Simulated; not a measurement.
# Sn2Zr6, PBE: a self-consistent calculation at fixed positions

Program: an electronic-structure code (development build), plane waves with its own PAW datasets. The cell is strained, with displaced atoms. It was generated, and needn't be a real material.

## Input

Lengths are in Å, energies in eV and positions fractional. Keys for the starting density, mixing and convergence are left out.

```yaml
crystal:
  lattice:
    - [5.83221, -0.135208, 0.031369]
    - [-0.135208, 5.631423, 0.160867]
    - [0.031369, 0.160867, 5.600021]
  atoms:
    - { symbol: Sn, position: [0.991957, 0.981752, 0.992759] }
    - { symbol: Sn, position: [0.521314, 0.509446, 0.490353] }
    - { symbol: Zr, position: [0.242595, 0.995383, 0.498836] }
    - { symbol: Zr, position: [0.505434, 0.783732, 0.03159] }
    - { symbol: Zr, position: [0.749548, 0.989505, 0.525947] }
    - { symbol: Zr, position: [0.499224, 0.254505, 0.990654] }
    - { symbol: Zr, position: [0.987216, 0.490473, 0.752221] }
    - { symbol: Zr, position: [0.002019, 0.505615, 0.261869] }
kpoints:
  mp_grid: { grid: [3, 3, 3], shift: [0.0, 0.5, 0.0] }
magnetization:
  spin_polarized: false
scf:
  occupations: { method: fermi_dirac, width: 0.0149 }
  lower_state_search: "off"
hamiltonian:
  pseudopotentials: { kind: paw }
  xc: pbe
basis:
  ecutwfc: 420
```

## Result

- Free energy: -37153.6124 eV per cell, -4644.2015 eV per atom (its zero depends on the PAW datasets)
- Energy extrapolated to zero smearing: -37153.6085 eV per cell
- Valence electrons: 100
- k-points at the start of the run: 14
- Spin: not polarised

Electrons near each atom are the smooth valence density's integral over a sphere (radii in Å: Sn 1.40, Zr 1.40). The spheres may overlap, only waves up to 11 Å⁻¹ are summed, and the values aren't ionic charges.

| Atom | Electrons |
|---|---|
| Sn 1 | 12.42 |
| Sn 2 | 12.41 |
| Zr 3 | 10.03 |
| Zr 4 | 10.15 |
| Zr 5 | 10.07 |
| Zr 6 | 10.09 |
| Zr 7 | 10.10 |
| Zr 8 | 10.10 |

Long-wave Fourier components of the smooth valence density, as its integral over the cell times exp(-iG·r), in electrons:

| h k l | d, Å | Re | Im |
|---|---|---|---|
| 1 0 0 | 5.827 | 0.48 | 3.17 |
| 0 1 0 | 5.620 | 1.68 | 2.53 |
| 0 0 1 | 5.593 | -0.65 | 0.00 |
| 1 -1 0 | 4.145 | 3.85 | -1.92 |
| 0 1 1 | 4.084 | 9.08 | 1.44 |
| 1 0 1 | 4.061 | 1.60 | 1.68 |
| 1 0 -1 | 4.009 | 5.61 | -2.67 |
| 1 1 0 | 3.952 | 2.49 | -0.77 |
| 0 1 -1 | 3.855 | 3.70 | -2.39 |
| 1 -1 -1 | 3.384 | -1.59 | -0.19 |
| 1 1 1 | 3.305 | -2.72 | 3.66 |
| 1 -1 1 | 3.278 | -0.53 | 0.14 |
| 1 1 -1 | 3.155 | 0.67 | 3.22 |
| 2 0 0 | 2.913 | 27.2 | -1.42 |

This state isn't known to be the ground state.
